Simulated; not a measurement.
# Al2F6SrBeH3, r2SCAN: a self-consistent calculation at fixed positions

Program: an electronic-structure code (development build), plane waves with its own PAW datasets. The cell is a stack of two films. It was generated, and needn't be a real material.

## Input

Lengths are in Å, energies in eV and positions fractional. Keys for the starting density, mixing and convergence are left out.

```yaml
crystal:
  lattice:
    - [5.034315, -0.086904, -0.026767]
    - [-2.440832, -4.395116, -0.082982]
    - [-0.036594, 0.150004, 6.825572]
  atoms:
    - { symbol: Al, position: [0.171299, 0.178788, 0.524495] }
    - { symbol: F, position: [0.150241, 0.664669, 0.133961] }
    - { symbol: F, position: [0.687285, 0.730821, 0.065562] }
    - { symbol: F, position: [0.45483, 0.531738, 0.382468] }
    - { symbol: F, position: [0.934001, 0.060711, 0.345249] }
    - { symbol: F, position: [0.433927, 0.020144, 0.472352] }
    - { symbol: F, position: [0.617747, 0.235481, 0.092486] }
    - { symbol: Al, position: [0.523582, 0.872947, 0.223785] }
    - { symbol: Sr, position: [0.689756, 0.496163, 0.839699] }
    - { symbol: Be, position: [0.367306, 0.829568, 0.743842] }
    - { symbol: H, position: [0.185148, 0.481365, 0.864394] }
    - { symbol: H, position: [0.663173, 0.9496, 0.837866] }
    - { symbol: H, position: [0.157895, 0.993853, 0.865373] }
kpoints:
  mp_grid: { grid: [4, 4, 3], shift: [0.5, 0.0, 0.5] }
magnetization:
  spin_polarized: false
scf:
  occupations: { method: fermi_dirac }
  lower_state_search: "off"
hamiltonian:
  pseudopotentials: { kind: paw }
  xc: r2scan
basis:
  ecutwfc: 500
```

## Result

- Free energy: -9642.6581 eV per cell, -741.7429 eV per atom (its zero depends on the PAW datasets)
- Energy extrapolated to zero smearing: -9642.6273 eV per cell
- Valence electrons: 63
- k-points at the start of the run: 24
- Spin: not polarised

Electrons near each atom are the smooth valence density's integral over a sphere (radii in Å: Al 1.40, F 0.96, Sr 1.40, Be 1.31, H 0.66). The spheres may overlap, only waves up to 11 Å⁻¹ are summed, and the values aren't ionic charges.

| Atom | Electrons |
|---|---|
| Al 1 | 3.57 |
| F 2 | 6.78 |
| F 3 | 6.94 |
| F 4 | 6.77 |
| F 5 | 6.87 |
| F 6 | 6.79 |
| F 7 | 6.80 |
| Al 8 | 3.98 |
| Sr 9 | 8.51 |
| Be 10 | 1.84 |
| H 11 | 0.59 |
| H 12 | 0.70 |
| H 13 | 0.58 |

Long-wave Fourier components of the smooth valence density, as its integral over the cell times exp(-iG·r), in electrons:

| h k l | d, Å | Re | Im |
|---|---|---|---|
| 0 0 1 | 6.821 | 5.62 | -13.6 |
| 1 0 0 | 4.442 | -12.8 | 6.91 |
| 0 1 0 | 4.433 | -1.62 | 4.23 |
| 1 -1 0 | 4.314 | 1.50 | -2.87 |
| 0 1 -1 | 3.793 | -11.6 | 9.63 |
| 1 0 -1 | 3.775 | 3.64 | 11.0 |
| 1 0 1 | 3.672 | -0.35 | 10.1 |
| 1 -1 1 | 3.667 | 3.41 | -6.14 |
| 0 1 1 | 3.646 | -7.91 | 2.41 |
| 1 -1 -1 | 3.625 | -10.4 | -6.02 |
| 0 0 2 | 3.410 | 5.57 | 4.29 |
| 0 1 -2 | 2.762 | -0.30 | -0.15 |
| 1 0 -2 | 2.745 | -8.50 | 1.95 |
| 1 -1 2 | 2.692 | -7.13 | 9.64 |

This state isn't known to be the ground state.
